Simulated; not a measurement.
# Zn3As6I2, LDA: a self-consistent calculation at fixed positions

Program: an electronic-structure code (development build), plane waves with its own PAW datasets. The cell is a crystal's, with a point defect. It was generated, and needn't be a real material.

## Input

Lengths are in Å, energies in eV and positions fractional. Keys for the starting density, mixing and convergence are left out.

```yaml
crystal:
  lattice:
    - [4.163465, 4.57808, -0.055901]
    - [4.099044, -4.521434, 0.000337]
    - [1.490851, 0.055677, -7.590553]
  atoms:
    - { symbol: Zn, position: [0.390256, 0.098526, 0.70199] }
    - { symbol: Zn, position: [0.639903, 0.88802, 0.300794] }
    - { symbol: Zn, position: [0.090963, 0.400373, 0.189158] }
    - { symbol: As, position: [0.180618, 0.085485, 0.002688] }
    - { symbol: As, position: [0.90408, 0.829362, 0.446753] }
    - { symbol: As, position: [0.834205, 0.938026, 0.969958] }
    - { symbol: As, position: [0.072649, 0.160853, 0.522968] }
    - { symbol: As, position: [0.815904, 0.23164, 0.72655] }
    - { symbol: As, position: [0.189451, 0.800756, 0.232447] }
    - { symbol: I, position: [0.346196, 0.596798, 0.76682] }
    - { symbol: I, position: [0.661047, 0.330289, 0.257777] }
kpoints:
  mp_grid: { grid: [3, 3, 3], shift: [0.0, 0.0, 0.5] }
magnetization:
  spin_polarized: false
scf:
  occupations: { method: fermi_dirac, width: 0.0189 }
hamiltonian:
  pseudopotentials: { kind: paw }
  xc: lda
basis:
  ecutwfc: 420
```

## Result

- Free energy: -53090.5906 eV per cell, -4826.4173 eV per atom (its zero depends on the PAW datasets)
- Energy extrapolated to zero smearing: -53090.5899 eV per cell
- Valence electrons: 160
- k-points at the start of the run: 14
- Spin: not polarised

Electrons near each atom are the smooth valence density's integral over a sphere (radii in Å: Zn 1.40, As 1.40, I 1.40). The spheres may overlap, only waves up to 11 Å⁻¹ are summed, and the values aren't ionic charges.

| Atom | Electrons |
|---|---|
| Zn 1 | 11.10 |
| Zn 2 | 11.41 |
| Zn 3 | 11.16 |
| As 4 | 14.28 |
| As 5 | 14.38 |
| As 6 | 14.02 |
| As 7 | 14.30 |
| As 8 | 14.15 |
| As 9 | 14.24 |
| I 10 | 15.03 |
| I 11 | 15.14 |

Long-wave Fourier components of the smooth valence density, as its integral over the cell times exp(-iG·r), in electrons:

| h k l | d, Å | Re | Im |
|---|---|---|---|
| 0 0 1 | 7.580 | -1.66 | -10.6 |
| 1 0 0 | 6.083 | 23.4 | -3.13 |
| 0 1 0 | 6.015 | 31.9 | -11.9 |
| 1 0 1 | 5.158 | 6.77 | -19.8 |
| 0 1 1 | 5.070 | 16.5 | 2.47 |
| 1 -1 0 | 4.549 | 8.77 | 11.0 |
| 0 1 -1 | 4.420 | -13.6 | -1.80 |
| 1 0 -1 | 4.416 | -11.1 | 0.81 |
| 1 1 0 | 4.048 | 19.0 | 2.76 |
| 1 -1 1 | 3.922 | -14.8 | 7.67 |
| 1 1 1 | 3.909 | 8.18 | 8.83 |
| 1 -1 -1 | 3.880 | 13.2 | -2.64 |
| 0 0 2 | 3.790 | -26.0 | -0.71 |
| 1 0 2 | 3.472 | 17.1 | -2.54 |

This state isn't known to be the ground state.
